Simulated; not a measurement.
# In2K2Rb4F12, r2SCAN: a self-consistent calculation at fixed positions

Program: an electronic-structure code (development build), plane waves with its own PAW datasets. The cell is strained, with displaced atoms. It was generated, and needn't be a real material.

## Input

Lengths are in Å, energies in eV and positions fractional. Keys for the starting density, mixing and convergence are left out.

```yaml
crystal:
  lattice:
    - [-3.261481, 3.100466, 4.617117]
    - [6.59804, 0.057762, 0.012217]
    - [3.377006, 9.702311, -4.818475]
  atoms:
    - { symbol: In, position: [0.009927, 0.013001, 0.014658] }
    - { symbol: In, position: [0.498859, 0.998606, 0.503575] }
    - { symbol: K, position: [0.243688, 0.525608, 0.254663] }
    - { symbol: K, position: [0.743957, 0.480823, 0.742984] }
    - { symbol: Rb, position: [0.143057, 0.26116, 0.631209] }
    - { symbol: Rb, position: [0.617552, 0.227767, 0.117161] }
    - { symbol: Rb, position: [0.394697, 0.742415, 0.871615] }
    - { symbol: Rb, position: [0.904176, 0.750998, 0.37613] }
    - { symbol: F, position: [0.13737, 0.820469, 0.126901] }
    - { symbol: F, position: [0.61651, 0.805074, 0.633207] }
    - { symbol: F, position: [0.40565, 0.761186, 0.395725] }
    - { symbol: F, position: [0.919658, 0.739483, 0.902959] }
    - { symbol: F, position: [0.36643, 0.171632, 0.379511] }
    - { symbol: F, position: [0.862376, 0.205029, 0.87178] }
    - { symbol: F, position: [0.107392, 0.257292, 0.107157] }
    - { symbol: F, position: [0.572366, 0.259699, 0.588348] }
    - { symbol: F, position: [0.340707, 0.229155, 0.894397] }
    - { symbol: F, position: [0.809115, 0.215917, 0.392547] }
    - { symbol: F, position: [0.165173, 0.808474, 0.593199] }
    - { symbol: F, position: [0.654214, 0.765819, 0.110482] }
kpoints:
  mp_grid: { grid: [3, 4, 2], shift: [0.0, 0.0, 0.5] }
magnetization:
  spin_polarized: false
scf:
  occupations: { method: fermi_dirac, width: 0.0348 }
  lower_state_search: "off"
hamiltonian:
  pseudopotentials: { kind: paw }
  xc: r2scan
basis:
  ecutwfc: 500
```

## Result

- Free energy: -37161.3868 eV per cell, -1858.0693 eV per atom (its zero depends on the PAW datasets)
- Energy extrapolated to zero smearing: -37161.3868 eV per cell
- Valence electrons: 164
- k-points at the start of the run: 12
- Spin: not polarised

Electrons near each atom are the smooth valence density's integral over a sphere (radii in Å: In 1.40, K 1.40, Rb 1.40, F 0.96). The spheres may overlap, only waves up to 11 Å⁻¹ are summed, and the values aren't ionic charges.

| Atom | Electrons |
|---|---|
| In 1 | 11.59 |
| In 2 | 12.02 |
| K 3 | 7.90 |
| K 4 | 7.90 |
| Rb 5 | 7.44 |
| Rb 6 | 7.44 |
| Rb 7 | 7.44 |
| Rb 8 | 7.44 |
| F 9 | 6.77 |
| F 10 | 6.75 |
| F 11 | 6.74 |
| F 12 | 6.68 |
| F 13 | 6.77 |
| F 14 | 6.71 |
| F 15 | 6.74 |
| F 16 | 6.75 |
| F 17 | 6.72 |
| F 18 | 6.76 |
| F 19 | 6.76 |
| F 20 | 6.72 |

Long-wave Fourier components of the smooth valence density, as the integral over the cell of the density times exp(-iG·r), in electrons:

| h k l | d, Å | Re | Im |
|---|---|---|---|
| 0 0 1 | 10.715 | -1.07 | -1.32 |
| 0 1 1 | 5.615 | 0.99 | -4.40 |
| 1 0 0 | 5.534 | -3.43 | -3.65 |
| 1 -1 0 | 5.530 | -3.33 | -3.47 |
| 0 1 0 | 5.400 | 21.4 | -0.62 |
| 1 -1 -1 | 5.379 | 20.1 | 1.22 |
| 0 0 2 | 5.357 | 20.7 | -1.82 |
| 1 0 1 | 5.204 | 16.8 | -1.75 |
| 1 0 -1 | 4.672 | 36.5 | 3.39 |
| 0 1 2 | 4.635 | 32.7 | -4.62 |
| 1 -1 1 | 4.553 | 33.0 | 5.45 |
| 1 -1 -2 | 4.309 | -0.24 | 1.30 |
| 0 1 -1 | 4.292 | -4.49 | 1.91 |
| 1 0 2 | 4.131 | -2.76 | -1.11 |

This state isn't known to be the ground state.
